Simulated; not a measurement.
# Rb2HgCl3CdN3O6, LDA: a self-consistent calculation at fixed positions

Program: an electronic-structure code (development build), plane waves with its own PAW datasets. The cell is a stack of two films. It was generated, and needn't be a real material.

## Input

Lengths are in Å, energies in eV and positions fractional. Keys for the starting density, mixing and convergence are left out.

```yaml
crystal:
  lattice:
    - [5.468706, 0.162897, 0.019111]
    - [-0.162897, -5.472465, 0.051238]
    - [0.040672, -0.109047, 11.592726]
  atoms:
    - { symbol: Rb, position: [0.503809, 0.071562, 0.354503] }
    - { symbol: Hg, position: [0.998196, 0.559398, 0.112235] }
    - { symbol: Cl, position: [0.9947, 0.032146, 0.119892] }
    - { symbol: Cl, position: [0.497214, 0.534224, 0.113807] }
    - { symbol: Cl, position: [0.018806, 0.525508, 0.354675] }
    - { symbol: Rb, position: [0.53634, 0.324368, 0.682778] }
    - { symbol: Cd, position: [0.009021, 0.824425, 0.911175] }
    - { symbol: "N", position: [0.506705, 0.828761, 0.921225] }
    - { symbol: "N", position: [0.010332, 0.837662, 0.667939] }
    - { symbol: "N", position: [0.008027, 0.293679, 0.918836] }
    - { symbol: O, position: [0.505263, 0.813488, 0.795928] }
    - { symbol: O, position: [0.503652, 0.795613, 0.573457] }
    - { symbol: O, position: [0.023127, 0.52697, 0.68204] }
    - { symbol: O, position: [0.03408, 0.049686, 0.683351] }
    - { symbol: O, position: [0.762473, 0.277861, 0.907314] }
    - { symbol: O, position: [0.27493, 0.305592, 0.907692] }
kpoints:
  mp_grid: { grid: [4, 4, 2], shift: [0.5, 0.5, 0.0] }
magnetization:
  spin_polarized: false
scf:
  occupations: { method: fermi_dirac, width: 0.137 }
  lower_state_search: "off"
hamiltonian:
  pseudopotentials: { kind: paw }
  xc: lda
total_charge: 1
basis:
  ecutwfc: 420
```

## Result

- Free energy: -35548.7249 eV per cell, -2221.7953 eV per atom (its zero depends on the PAW datasets)
- Energy extrapolated to zero smearing: -35548.2274 eV per cell
- Valence electrons: 129
- k-points at the start of the run: 16
- Spin: not polarised

Electrons near each atom are the smooth valence density's integral over a sphere (radii in Å: Rb 1.40, Hg 1.40, Cl 1.28, Cd 1.40, N 1.02, O 0.95). The spheres may overlap, only waves up to 11 Å⁻¹ are summed, and the values aren't ionic charges.

| Atom | Electrons |
|---|---|
| Rb 1 | 7.40 |
| Hg 2 | 18.41 |
| Cl 3 | 6.08 |
| Cl 4 | 6.02 |
| Cl 5 | 6.00 |
| Rb 6 | 7.44 |
| Cd 7 | 18.48 |
| N 8 | 4.47 |
| N 9 | 5.33 |
| N 10 | 5.06 |
| O 11 | 5.45 |
| O 12 | 5.18 |
| O 13 | 5.25 |
| O 14 | 5.92 |
| O 15 | 5.58 |
| O 16 | 5.40 |

Long-wave Fourier components of the smooth valence density, as its integral over the cell times exp(-iG·r), in electrons:

| h k l | d, Å | Re | Im |
|---|---|---|---|
| 0 0 1 | 11.591 | 35.7 | 18.6 |
| 0 0 2 | 5.795 | 2.20 | -1.75 |
| 0 1 0 | 5.464 | -7.13 | 16.2 |
| 1 0 0 | 5.461 | 29.7 | -1.57 |
| 0 1 1 | 4.979 | -11.4 | 21.3 |
| 1 0 1 | 4.955 | 27.0 | -1.73 |
| 1 0 -1 | 4.926 | 25.6 | 1.51 |
| 0 1 -1 | 4.907 | -3.52 | -6.46 |
| 0 1 2 | 4.014 | 3.55 | 24.1 |
| 1 0 2 | 3.990 | 6.18 | -6.82 |
| 1 -1 0 | 3.983 | -11.1 | -11.5 |
| 1 0 -2 | 3.959 | 4.33 | 7.04 |
| 0 1 -2 | 3.938 | -3.45 | -13.8 |
| 0 0 3 | 3.864 | 7.23 | 5.33 |

This state isn't known to be the ground state.
